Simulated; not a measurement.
# Bi2Ag2, PBEsol: a self-consistent calculation at fixed positions

Program: an electronic-structure code (development build), plane waves with its own PAW datasets. The cell is a known structure type with other elements put in, then strained and with its atoms displaced. It was generated, and needn't be a real material.

## Input

Lengths are in Å, energies in eV and positions fractional. Keys for the starting density, mixing and convergence are left out.

```yaml
crystal:
  lattice:
    - [2.321044, 4.089168, 0.023072]
    - [-2.40292, 4.13644, 0.098292]
    - [-0.121263, 0.112959, 7.661039]
  atoms:
    - { symbol: Bi, position: [0.373257, 0.272025, 0.346459] }
    - { symbol: Bi, position: [0.6604, 0.632222, 0.831873] }
    - { symbol: Ag, position: [0.352096, 0.296874, 0.946954] }
    - { symbol: Ag, position: [0.632999, 0.641729, 0.454956] }
kpoints:
  mp_grid: { grid: [5, 4, 3], shift: [0.5, 0.5, 0.5] }
magnetization:
  spin_polarized: false
scf:
  occupations: { method: fermi_dirac, width: 0.0123 }
  lower_state_search: "off"
hamiltonian:
  pseudopotentials: { kind: paw }
  xc: pbesol
basis:
  ecutwfc: 420
```

## Result

- Free energy: -39525.8047 eV per cell, -9881.4512 eV per atom (its zero depends on the PAW datasets)
- Energy extrapolated to zero smearing: -39525.8028 eV per cell
- Valence electrons: 68
- k-points at the start of the run: 30
- Spin: not polarised

Electrons near each atom are the smooth valence density's integral over a sphere (radii in Å: Bi 1.40, Ag 1.40). The spheres may overlap, only waves up to 11 Å⁻¹ are summed, and the values aren't ionic charges.

| Atom | Electrons |
|---|---|
| Bi 1 | 12.75 |
| Bi 2 | 12.75 |
| Ag 3 | 17.99 |
| Ag 4 | 18.04 |

Long-wave Fourier components of the smooth valence density, as its integral over the cell times exp(-iG·r), in electrons:

| h k l | d, Å | Re | Im |
|---|---|---|---|
| 0 0 1 | 7.656 | -1.31 | 1.50 |
| 0 1 0 | 4.129 | -22.2 | -5.28 |
| 1 1 0 | 4.111 | -20.2 | -4.52 |
| 1 0 0 | 4.061 | -31.6 | 0.43 |
| 0 0 2 | 3.828 | 15.3 | 34.3 |
| 0 1 1 | 3.700 | -3.93 | -18.2 |
| 1 1 1 | 3.666 | 2.55 | 16.0 |
| 1 0 -1 | 3.606 | 8.09 | -14.0 |
| 1 1 -1 | 3.579 | -9.96 | 15.1 |
| 0 1 -1 | 3.572 | 8.27 | -11.4 |
| 1 0 1 | 3.569 | -3.28 | -12.2 |
| 0 1 2 | 2.868 | -1.91 | -13.0 |
| 1 1 2 | 2.843 | -3.56 | -12.1 |
| 1 0 -2 | 2.803 | -9.41 | 15.5 |

This state isn't known to be the ground state.
